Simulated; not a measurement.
# Sb4Cu2Pr2, r2SCAN: a self-consistent calculation at fixed positions

Program: an electronic-structure code (development build), plane waves with its own PAW datasets. The cell is strained, with displaced atoms. It was generated, and needn't be a real material.

## Input

Lengths are in Å, energies in eV and positions fractional. Keys for the starting density, mixing and convergence are left out.

```yaml
crystal:
  lattice:
    - [4.363329, -0.075651, 0.006502]
    - [-0.075651, 4.318589, 0.002234]
    - [0.01535, 0.005273, 10.257091]
  atoms:
    - { symbol: Sb, position: [0.254182, 0.217559, 0.646583] }
    - { symbol: Sb, position: [0.741419, 0.76715, 0.342208] }
    - { symbol: Cu, position: [0.729365, 0.248627, 0.006926] }
    - { symbol: Cu, position: [0.238104, 0.753587, 0.997456] }
    - { symbol: Pr, position: [0.236062, 0.261462, 0.251292] }
    - { symbol: Pr, position: [0.746154, 0.742161, 0.754157] }
    - { symbol: Sb, position: [0.739028, 0.263674, 0.500912] }
    - { symbol: Sb, position: [0.250163, 0.778149, 0.486943] }
kpoints:
  mp_grid: { grid: [4, 4, 2], shift: [0.0, 0.5, 0.5] }
magnetization:
  spin_polarized: false
scf:
  occupations: { method: fermi_dirac }
  lower_state_search: standard
hamiltonian:
  pseudopotentials: { kind: paw }
  xc: r2scan
basis:
  ecutwfc: 500
```

## Result

- Free energy: -53146.9818 eV per cell, -6643.3727 eV per atom (its zero depends on the PAW datasets)
- Energy extrapolated to zero smearing: -53146.6428 eV per cell
- Valence electrons: 124
- k-points at the start of the run: 16
- Spin: not polarised

Electrons near each atom are the smooth valence density's integral over a sphere (radii in Å: Sb 1.40, Cu 1.40, Pr 1.40). The spheres may overlap, only waves up to 11 Å⁻¹ are summed, and the values aren't ionic charges.

| Atom | Electrons |
|---|---|
| Sb 1 | 13.55 |
| Sb 2 | 13.55 |
| Cu 3 | 18.13 |
| Cu 4 | 18.13 |
| Pr 5 | 10.47 |
| Pr 6 | 10.42 |
| Sb 7 | 13.60 |
| Sb 8 | 13.63 |

Long-wave Fourier components of the smooth valence density, as its integral over the cell times exp(-iG·r), in electrons:

| h k l | d, Å | Re | Im |
|---|---|---|---|
| 0 0 1 | 10.257 | -7.40 | -2.18 |
| 0 0 2 | 5.128 | 31.7 | 0.98 |
| 1 0 0 | 4.361 | -2.09 | -0.13 |
| 0 1 0 | 4.317 | 4.07 | 0.02 |
| 1 0 1 | 4.018 | 2.65 | 0.29 |
| 1 0 -1 | 4.009 | -1.97 | 1.30 |
| 0 1 1 | 3.980 | -0.35 | 1.76 |
| 0 1 -1 | 3.977 | -4.48 | 0.18 |
| 0 0 3 | 3.419 | 30.1 | -1.46 |
| 1 0 2 | 3.327 | -16.2 | -1.31 |
| 1 0 -2 | 3.317 | 12.9 | -1.32 |
| 0 1 2 | 3.304 | -20.2 | -2.14 |
| 0 1 -2 | 3.301 | 22.3 | -0.85 |
| 1 -1 0 | 3.123 | -17.9 | -6.10 |

This state isn't known to be the ground state.
